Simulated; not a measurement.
# O6PrClBi2Ce2In2S4, PBE: a self-consistent calculation at fixed positions

Program: an electronic-structure code (development build), plane waves with its own PAW datasets. The cell is a stack of two films. It was generated, and needn't be a real material.

## Input

Lengths are in Å, energies in eV and positions fractional. Keys for the starting density, mixing and convergence are left out.

```yaml
crystal:
  lattice:
    - [3.984329, -0.01381, -0.038352]
    - [0.0138, -3.97776, -0.002476]
    - [-0.216216, 0.013971, 22.343919]
  atoms:
    - { symbol: O, position: [0.929463, 0.806725, 0.177116] }
    - { symbol: O, position: [0.428109, 0.305154, 0.178337] }
    - { symbol: O, position: [0.924779, 0.837341, 0.305945] }
    - { symbol: O, position: [0.434919, 0.318907, 0.305816] }
    - { symbol: Pr, position: [0.928398, 0.321453, 0.239292] }
    - { symbol: Cl, position: [0.935407, 0.319544, 0.039794] }
    - { symbol: Bi, position: [0.434258, 0.850096, 0.128926] }
    - { symbol: Bi, position: [0.437865, 0.806602, 0.35412] }
    - { symbol: Ce, position: [0.729219, 0.383061, 0.866049] }
    - { symbol: Ce, position: [0.244135, 0.87616, 0.750169] }
    - { symbol: In, position: [0.739666, 0.399856, 0.581561] }
    - { symbol: In, position: [0.241337, 0.873889, 0.456426] }
    - { symbol: S, position: [0.736568, 0.368406, 0.464517] }
    - { symbol: S, position: [0.246947, 0.867794, 0.568637] }
    - { symbol: S, position: [0.748708, 0.359338, 0.692318] }
    - { symbol: S, position: [0.251097, 0.862187, 0.925926] }
    - { symbol: O, position: [0.74718, 0.864188, 0.807382] }
    - { symbol: O, position: [0.226691, 0.370795, 0.803873] }
kpoints:
  mp_grid: { grid: [5, 5, 1], shift: [0.5, 0.0, 0.5] }
magnetization:
  spin_polarized: false
scf:
  occupations: { method: fermi_dirac }
  lower_state_search: "off"
hamiltonian:
  pseudopotentials: { kind: paw }
  xc: pbe
basis:
  ecutwfc: 420
```

## Result

- Free energy: -64181.6964 eV per cell, -3565.6498 eV per atom (its zero depends on the PAW datasets)
- Energy extrapolated to zero smearing: -64181.3406 eV per cell
- Valence electrons: 160
- k-points at the start of the run: 13
- Spin: not polarised

Electrons near each atom are the smooth valence density's integral over a sphere (radii in Å: O 0.95, Pr 1.40, Cl 1.28, Bi 1.40, Ce 1.40, In 1.40, S 1.32). The spheres may overlap, only waves up to 11 Å⁻¹ are summed, and the values aren't ionic charges.

| Atom | Electrons |
|---|---|
| O 1 | 5.67 |
| O 2 | 5.69 |
| O 3 | 5.65 |
| O 4 | 5.65 |
| Pr 5 | 10.40 |
| Cl 6 | 6.11 |
| Bi 7 | 12.65 |
| Bi 8 | 12.93 |
| Ce 9 | 9.22 |
| Ce 10 | 9.32 |
| In 11 | 11.37 |
| In 12 | 11.67 |
| S 13 | 5.31 |
| S 14 | 5.32 |
| S 15 | 5.33 |
| S 16 | 5.13 |
| O 17 | 5.67 |
| O 18 | 5.67 |

Long-wave Fourier components of the smooth valence density, as its integral over the cell times exp(-iG·r), in electrons:

| h k l | d, Å | Re | Im |
|---|---|---|---|
| 0 0 1 | 22.341 | -9.60 | -14.9 |
| 0 0 2 | 11.170 | -23.0 | 6.44 |
| 0 0 3 | 7.447 | -22.9 | -1.38 |
| 0 0 4 | 5.585 | -6.89 | -11.9 |
| 0 0 5 | 4.468 | 3.67 | 11.4 |
| 1 0 0 | 3.984 | -7.36 | -2.35 |
| 0 1 0 | 3.978 | 3.24 | 7.28 |
| 1 0 -1 | 3.935 | 10.5 | -3.95 |
| 0 1 -1 | 3.917 | -7.65 | 2.37 |
| 0 1 1 | 3.915 | 7.28 | -12.8 |
| 1 0 1 | 3.909 | -2.37 | 7.53 |
| 1 0 -2 | 3.775 | -8.62 | 0.79 |
| 0 1 -2 | 3.749 | 8.89 | -2.30 |
| 0 1 2 | 3.746 | -8.21 | 7.17 |

This state isn't known to be the ground state.
